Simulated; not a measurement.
# NiCa2N2, PBE0: a self-consistent calculation at fixed positions

Program: an electronic-structure code (development build), plane waves with its own PAW datasets. The cell is strained, with displaced atoms. It was generated, and needn't be a real material.

## Input

Lengths are in Å, energies in eV and positions fractional. Keys for the starting density, mixing and convergence are left out.

```yaml
crystal:
  lattice:
    - [-0.048496, 3.483631, -0.058943]
    - [3.382715, -0.048496, -0.020228]
    - [1.701638, 1.81818, -6.053222]
  atoms:
    - { symbol: Ni, position: [0.013364, 0.991128, 0.021116], spin: 2.0 }
    - { symbol: Ca, position: [0.325994, 0.355081, 0.310349] }
    - { symbol: Ca, position: [0.640507, 0.742734, 0.660527] }
    - { symbol: "N", position: [0.134129, 0.170652, 0.68074] }
    - { symbol: "N", position: [0.76628, 0.85148, 0.300892] }
kpoints:
  mp_grid: { grid: [5, 6, 3], shift: [0, 0, 0] }
magnetization:
  spin_polarized: true
scf:
  occupations: { method: fermi_dirac, width: 0.1343 }
hamiltonian:
  pseudopotentials: { kind: paw }
  xc: pbe0
basis:
  ecutwfc: 420
```

## Result

- Free energy: -10243.4574 eV per cell, -2048.6915 eV per atom (its zero depends on the PAW datasets)
- Energy extrapolated to zero smearing: -10243.4572 eV per cell
- Valence electrons: 48
- k-points at the start of the run: 46
- Spin: collinear
- Total spin moment of the cell: about 2.0 μB

Electrons near each atom are the smooth valence density's integral over a sphere (radii in Å: Ni 1.38, Ca 1.40, N 1.02). The spheres may overlap, only waves up to 11 Å⁻¹ are summed, and the values aren't ionic charges. The spin moments are the program's own, from other spheres that don't overlap.

| Atom | Electrons | Spin moment, μB |
|---|---|---|
| Ni 1 | 18.01 | 1.26 |
| Ca 2 | 8.84 | 0.01 |
| Ca 3 | 8.84 | 0.01 |
| N 4 | 4.82 | 0.24 |
| N 5 | 5.04 | 0.27 |

Long-wave Fourier components of the smooth valence density, as its integral over the cell times exp(-iG·r), in electrons:

| h k l | d, Å | Re | Im |
|---|---|---|---|
| 0 0 1 | 6.011 | 5.35 | -3.01 |
| 1 0 1 | 3.374 | 12.9 | -2.25 |
| 1 0 0 | 3.314 | 10.3 | -0.95 |
| 0 1 1 | 3.266 | 10.4 | 0.64 |
| 0 1 0 | 3.245 | 14.0 | 1.77 |
| 0 0 2 | 3.005 | 1.22 | -5.49 |
| 1 0 2 | 2.673 | 16.5 | -3.89 |
| 0 1 2 | 2.600 | 15.9 | -4.09 |
| 1 0 -1 | 2.585 | 16.5 | -0.74 |
| 0 1 -1 | 2.569 | 15.4 | -0.69 |
| 1 -1 0 | 2.461 | 25.5 | 4.09 |
| 1 1 1 | 2.392 | 25.7 | -1.22 |
| 1 -1 1 | 2.289 | 5.15 | -6.35 |
| 1 -1 -1 | 2.266 | 6.95 | -1.51 |

This state isn't known to be the ground state.
